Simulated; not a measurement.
# F6P4, PBE0: a self-consistent calculation at fixed positions

Program: an electronic-structure code (development build), plane waves with its own PAW datasets. The cell is a known structure type with other elements put in, then strained and with its atoms displaced. It was generated, and needn't be a real material.

## Input

Lengths are in Å, energies in eV and positions fractional. Keys for the starting density, mixing and convergence are left out.

```yaml
crystal:
  lattice:
    - [-0.035423, 3.298354, -0.125455]
    - [5.581527, -1.712573, 0.121046]
    - [0.58777, 0.300405, -7.822272]
  atoms:
    - { symbol: F, position: [0.412939, 0.778844, 0.956067] }
    - { symbol: F, position: [0.624236, 0.296451, 0.027483] }
    - { symbol: F, position: [0.763081, 0.5531, 0.648642] }
    - { symbol: F, position: [0.254401, 0.470031, 0.332574] }
    - { symbol: P, position: [0.64508, 0.235185, 0.552943] }
    - { symbol: P, position: [0.358634, 0.749019, 0.464424] }
    - { symbol: F, position: [0.029381, 0.053236, 0.709246] }
    - { symbol: F, position: [0.932468, 0.911034, 0.279712] }
    - { symbol: P, position: [0.176697, 0.388408, 0.888904] }
    - { symbol: P, position: [0.85325, 0.595413, 0.142457] }
kpoints:
  mp_grid: { grid: [4, 2, 2], shift: [0, 0, 0] }
magnetization:
  spin_polarized: false
scf:
  occupations: { method: fermi_dirac }
hamiltonian:
  pseudopotentials: { kind: paw }
  xc: pbe0
basis:
  ecutwfc: 420
```

## Result

The hybrid ran on the mesh above. Its free energy and density were then corrected to a 6×3×3 mesh, by adding the change that a PBE run showed between the two meshes.

- Free energy: -7856.7568 eV per cell, -785.6757 eV per atom (its zero depends on the PAW datasets)
- Valence electrons: 62
- k-points at the start of the run: 12
- Spin: not polarised

Electrons near each atom are the smooth valence density's integral over a sphere (radii in Å: F 0.96, P 1.39). The spheres may overlap, only waves up to 11 Å⁻¹ are summed, and the values aren't ionic charges.

| Atom | Electrons |
|---|---|
| F 1 | 6.63 |
| F 2 | 6.74 |
| F 3 | 6.67 |
| F 4 | 6.70 |
| P 5 | 3.92 |
| P 6 | 4.00 |
| F 7 | 6.63 |
| F 8 | 6.65 |
| P 9 | 4.02 |
| P 10 | 4.03 |

Long-wave Fourier components of the smooth valence density, as its integral over the cell times exp(-iG·r), in electrons:

| h k l | d, Å | Re | Im |
|---|---|---|---|
| 0 0 1 | 7.811 | 0.63 | 0.06 |
| 0 1 0 | 5.551 | -6.51 | 2.26 |
| 0 1 1 | 4.672 | 3.82 | 1.22 |
| 0 1 -1 | 4.390 | -3.71 | -3.25 |
| 0 0 2 | 3.905 | -0.84 | -0.67 |
| 0 1 2 | 3.298 | -9.11 | -0.90 |
| 1 -1 0 | 3.179 | 4.91 | -0.25 |
| 1 0 0 | 3.131 | 1.88 | 1.92 |
| 0 1 -2 | 3.099 | -1.34 | -2.21 |
| 1 0 1 | 3.003 | -11.0 | -0.22 |
| 1 -1 1 | 3.003 | -3.57 | -0.58 |
| 1 -1 -1 | 2.889 | -10.8 | 0.28 |
| 1 0 -1 | 2.818 | -4.57 | 0.03 |
| 0 2 0 | 2.776 | 4.39 | 4.73 |

This state isn't known to be the ground state.
